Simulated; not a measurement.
# Y2BaNiO5, r2SCAN: a self-consistent calculation at fixed positions

Program: an electronic-structure code (development build), plane waves with its own PAW datasets. The cell is disordered. It was generated, and needn't be a real material.

## Input

Lengths are in Å, energies in eV and positions fractional. Keys for the starting density, mixing and convergence are left out.

```yaml
crystal:
  lattice:
    - [5.171243, 0.259245, 0.899532]
    - [0.177902, 4.60463, -0.335693]
    - [-0.618663, 0.134538, 5.471706]
  atoms:
    - { symbol: "Y", position: [0.264224, 0.264093, 0.651562] }
    - { symbol: "Y", position: [0.548619, 0.087131, 0.152487] }
    - { symbol: Ba, position: [0.063034, 0.698814, 0.286785] }
    - { symbol: Ni, position: [0.701064, 0.93251, 0.659265], spin: 2.0 }
    - { symbol: O, position: [0.429338, 0.736758, 0.852113] }
    - { symbol: O, position: [0.984575, 0.199056, 0.156033] }
    - { symbol: O, position: [0.901807, 0.146634, 0.881539] }
    - { symbol: O, position: [0.633723, 0.520385, 0.643911] }
    - { symbol: O, position: [0.1731, 0.986949, 0.957903] }
kpoints:
  mp_grid: { grid: [4, 4, 4], shift: [0.0, 0.5, 0.5] }
magnetization:
  spin_polarized: true
scf:
  occupations: { method: fermi_dirac }
  lower_state_search: "off"
hamiltonian:
  pseudopotentials: { kind: paw }
  xc: r2scan
basis:
  ecutwfc: 500
```

## Result

- Free energy: -22360.9524 eV per cell, -2484.5503 eV per atom (its zero depends on the PAW datasets)
- Valence electrons: 80
- Spin: collinear
- Total spin moment of the cell: about -0.7 μB

Electrons near each atom are the smooth valence density's integral over a sphere (radii in Å: Y 1.40, Ba 1.40, Ni 1.38, O 0.95). The spheres may overlap, only waves up to 11 Å⁻¹ are summed, and the values aren't ionic charges. The spin moments are the program's own, from other spheres that don't overlap.

| Atom | Electrons | Spin moment, μB |
|---|---|---|
| Y 1 | 9.04 | -0.08 |
| Y 2 | 9.00 | -0.09 |
| Ba 3 | 7.62 | -0.03 |
| Ni 4 | 18.02 | -0.01 |
| O 5 | 5.61 | -0.01 |
| O 6 | 5.73 | 0.06 |
| O 7 | 5.74 | 0.02 |
| O 8 | 5.56 | 0.00 |
| O 9 | 5.78 | 0.01 |

Long-wave Fourier components of the smooth valence density, as its integral over the cell times exp(-iG·r), in electrons:

| h k l | d, Å | Re | Im |
|---|---|---|---|
| 0 0 1 | 5.489 | 1.62 | 16.3 |
| 1 0 0 | 5.230 | -3.55 | 7.94 |
| 0 1 0 | 4.600 | 22.8 | -2.30 |
| 1 0 1 | 3.915 | -3.15 | -18.8 |
| 1 0 -1 | 3.669 | 14.1 | 2.53 |
| 0 1 -1 | 3.629 | 10.9 | -10.6 |
| 1 1 0 | 3.596 | -5.38 | 3.07 |
| 0 1 1 | 3.431 | 2.29 | 0.82 |
| 1 -1 0 | 3.328 | 3.88 | 15.9 |
| 1 1 1 | 3.008 | 13.8 | -14.9 |
| 1 1 -1 | 3.008 | 10.4 | -7.94 |
| 1 -1 1 | 2.956 | -21.1 | 11.3 |
| 1 -1 -1 | 2.747 | 6.52 | -13.3 |
| 0 0 2 | 2.745 | -10.9 | -16.9 |

This state isn't known to be the ground state.
